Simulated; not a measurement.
# La4S6, PBE: a self-consistent calculation at fixed positions

Program: an electronic-structure code (development build), plane waves with its own PAW datasets. The cell is a known structure type with other elements put in, at an estimated volume. It was generated, and needn't be a real material.

## Input

Lengths are in Å, energies in eV and positions fractional. Keys for the starting density, mixing and convergence are left out.

```yaml
crystal:
  lattice:
    - [3.380981, 5.856028, 0.0]
    - [-3.380981, 5.856028, 0.0]
    - [-3.380981, 1.952006, 6.339411]
  atoms:
    - { symbol: La, position: [0.5, 0.0, 0.5] }
    - { symbol: La, position: [0.0, 0.0, 0.0] }
    - { symbol: La, position: [0.3333, 0.3334, 0.9999] }
    - { symbol: La, position: [0.6667, 0.6666, 0.0001] }
    - { symbol: S, position: [0.5833, 0.1667, 0.75] }
    - { symbol: S, position: [0.25, 0.8333, 0.75] }
    - { symbol: S, position: [0.9167, 0.5, 0.75] }
    - { symbol: S, position: [0.4167, 0.8333, 0.25] }
    - { symbol: S, position: [0.75, 0.1667, 0.25] }
    - { symbol: S, position: [0.0833, 0.5, 0.25] }
kpoints:
  mp_grid: { grid: [3, 4, 3], shift: [0.5, 0.5, 0.0] }
magnetization:
  spin_polarized: false
scf:
  occupations: { method: fermi_dirac, width: 0.0187 }
  lower_state_search: "off"
hamiltonian:
  pseudopotentials: { kind: paw }
  xc: pbe
basis:
  ecutwfc: 420
```

## Result

- Free energy: -30430.0252 eV per cell, -3043.0025 eV per atom (its zero depends on the PAW datasets)
- Energy extrapolated to zero smearing: -30430.0252 eV per cell
- Valence electrons: 80
- k-points at the start of the run: 18
- Spin: not polarised

Electrons near each atom are the smooth valence density's integral over a sphere (radii in Å: La 1.40, S 1.32). The spheres may overlap, only waves up to 11 Å⁻¹ are summed, and the values aren't ionic charges.

| Atom | Electrons |
|---|---|
| La 1 | 8.37 |
| La 2 | 8.34 |
| La 3 | 8.40 |
| La 4 | 8.40 |
| S 5 | 5.49 |
| S 6 | 5.49 |
| S 7 | 5.49 |
| S 8 | 5.49 |
| S 9 | 5.49 |
| S 10 | 5.49 |

Long-wave Fourier components of the smooth valence density, as its integral over the cell times exp(-iG·r), in electrons:

| h k l | d, Å | Re | Im |
|---|---|---|---|
| 0 0 1 | 6.339 | 16.8 | 0.00 |
| 0 1 1 | 5.597 | -7.83 | 0.00 |
| 1 0 0 | 5.597 | -7.83 | 0.00 |
| 1 1 0 | 5.597 | -7.83 | 0.00 |
| 0 1 0 | 4.986 | 7.19 | 0.00 |
| 1 0 -1 | 4.986 | 7.19 | 0.00 |
| 1 1 1 | 4.986 | 7.19 | 0.00 |
| 0 1 2 | 3.691 | 5.28 | 0.00 |
| 1 1 -1 | 3.691 | 5.28 | 0.00 |
| 1 0 1 | 3.691 | 5.28 | 0.00 |
| 1 2 1 | 3.381 | 9.66 | 0.00 |
| 1 -1 -1 | 3.381 | 9.66 | 0.00 |
| 2 1 0 | 3.381 | 9.66 | 0.00 |
| 1 0 -2 | 3.190 | -4.28 | 0.00 |

This state isn't known to be the ground state.
